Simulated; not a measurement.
# Ni2, a composed functional: a self-consistent calculation at fixed positions

Program: an electronic-structure code (development build), plane waves with its own PAW datasets. The cell is a known structure type with other elements put in, at an estimated volume. It was generated, and needn't be a real material.

## Input

Lengths are in Å, energies in eV and positions fractional. Keys for the starting density, mixing and convergence are left out.

```yaml
crystal:
  lattice:
    - [1.245327, 2.156967, 0.0]
    - [-1.245327, 2.156967, 0.0]
    - [0.0, 0.0, 4.021962]
  atoms:
    - { symbol: Ni, position: [0.33333, 0.33334, 0.25] }
    - { symbol: Ni, position: [0.66666, 0.66667, 0.75] }
kpoints:
  mp_grid: { grid: [8, 8, 5], shift: [0.0, 0.0, 0.5] }
magnetization:
  spin_polarized: false
scf:
  occupations: { method: fermi_dirac }
  lower_state_search: "off"
hamiltonian:
  pseudopotentials: { kind: paw }
  xc: { exchange: { rpbe: 0.38, b88: 0.62 }, correlation: pbe }
basis:
  ecutwfc: 420
```

## Result

- Free energy: -11693.3434 eV per cell, -5846.6717 eV per atom (its zero depends on the PAW datasets)
- Energy extrapolated to zero smearing: -11693.2435 eV per cell
- Valence electrons: 36
- k-points at the start of the run: 30
- Spin: not polarised

Electrons near each atom are the smooth valence density's integral over a sphere (radii in Å: Ni 1.38). The spheres may overlap, only waves up to 11 Å⁻¹ are summed, and the values aren't ionic charges.

| Atom | Electrons |
|---|---|
| Ni 1 | 18.07 |
| Ni 2 | 18.07 |

Long-wave Fourier components of the smooth valence density, as its integral over the cell times exp(-iG·r), in electrons:

| h k l | d, Å | Re | Im |
|---|---|---|---|
| 0 1 0 | 2.157 | -11.1 | 0.00 |
| 1 1 0 | 2.157 | -11.1 | 0.00 |
| 1 0 0 | 2.157 | -11.1 | 0.00 |
| 0 0 2 | 2.011 | -21.0 | 0.00 |
| 0 1 1 | 1.901 | -17.3 | 0.00 |
| 0 1 -1 | 1.901 | 17.3 | 0.00 |
| 1 1 1 | 1.901 | 17.3 | 0.00 |
| 1 1 -1 | 1.901 | -17.3 | 0.00 |
| 1 0 1 | 1.901 | -17.3 | 0.00 |
| 1 0 -1 | 1.901 | 17.3 | 0.00 |
| 0 1 2 | 1.471 | 7.64 | 0.00 |
| 0 1 -2 | 1.471 | 7.64 | 0.00 |
| 1 0 2 | 1.471 | 7.64 | 0.00 |
| 1 0 -2 | 1.471 | 7.64 | 0.00 |

This state isn't known to be the ground state.
